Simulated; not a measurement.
# HgTiI2O2Cl2, r2SCAN: a self-consistent calculation at fixed positions

Program: an electronic-structure code (development build), plane waves with its own PAW datasets. The cell is a stack of two films. It was generated, and needn't be a real material.

## Input

Lengths are in Å, energies in eV and positions fractional. Keys for the starting density, mixing and convergence are left out.

```yaml
crystal:
  lattice:
    - [3.557729, 0.043002, -0.034723]
    - [0.04598, 3.804261, 0.02074]
    - [-0.114759, 0.064105, 11.696277]
  atoms:
    - { symbol: Hg, position: [0.271833, 0.406782, 0.17649] }
    - { symbol: Ti, position: [0.776683, 0.948183, 0.056873] }
    - { symbol: I, position: [0.015245, 0.123855, 0.725085] }
    - { symbol: I, position: [0.513646, 0.582932, 0.540936] }
    - { symbol: O, position: [0.991304, 0.613123, 0.610374] }
    - { symbol: O, position: [0.491613, 0.124209, 0.656588] }
    - { symbol: Cl, position: [0.009526, 0.608225, 0.874205] }
    - { symbol: Cl, position: [0.501917, 0.090365, 0.367886] }
kpoints:
  mp_grid: { grid: [5, 5, 2], shift: [0.0, 0.5, 0.5] }
magnetization:
  spin_polarized: true
scf:
  occupations: { method: fermi_dirac }
hamiltonian:
  pseudopotentials: { kind: paw }
  xc: r2scan
basis:
  ecutwfc: 500
```

## Result

- Free energy: -34680.2785 eV per cell, -4335.0348 eV per atom (its zero depends on the PAW datasets)
- Energy extrapolated to zero smearing: -34680.2107 eV per cell
- Valence electrons: 92
- k-points at the start of the run: 25
- Spin: collinear
- Total spin moment of the cell: about 2.0 μB

Electrons near each atom are the smooth valence density's integral over a sphere (radii in Å: Hg 1.40, Ti 1.40, I 1.40, O 0.95, Cl 1.28). The spheres may overlap, only waves up to 11 Å⁻¹ are summed, and the values aren't ionic charges. The spin moments are the program's own, from other spheres that don't overlap.

| Atom | Electrons | Spin moment, μB |
|---|---|---|
| Hg 1 | 18.61 | 0.02 |
| Ti 2 | 10.50 | 1.48 |
| I 3 | 15.59 | -0.01 |
| I 4 | 15.51 | 0.00 |
| O 5 | 5.86 | 0.00 |
| O 6 | 5.87 | 0.01 |
| Cl 7 | 6.33 | -0.01 |
| Cl 8 | 6.24 | 0.01 |

Long-wave Fourier components of the smooth valence density, as its integral over the cell times exp(-iG·r), in electrons:

| h k l | d, Å | Re | Im |
|---|---|---|---|
| 0 0 1 | 11.694 | -6.50 | 7.30 |
| 0 0 2 | 5.847 | -5.72 | -30.9 |
| 0 0 3 | 3.898 | -6.04 | -1.61 |
| 0 1 0 | 3.803 | -5.94 | -7.65 |
| 0 1 1 | 3.629 | 3.70 | 6.51 |
| 0 1 -1 | 3.605 | 8.78 | -11.1 |
| 1 0 0 | 3.556 | -0.51 | -6.31 |
| 1 0 -1 | 3.421 | 22.5 | -14.2 |
| 1 0 1 | 3.384 | 5.69 | 14.4 |
| 0 1 2 | 3.205 | -9.50 | 26.6 |
| 0 1 -2 | 3.172 | -0.94 | 12.7 |
| 1 0 -2 | 3.066 | -8.77 | 12.6 |
| 1 0 2 | 3.012 | -18.5 | 16.8 |
| 0 0 4 | 2.924 | -3.51 | 2.84 |

This state isn't known to be the ground state.
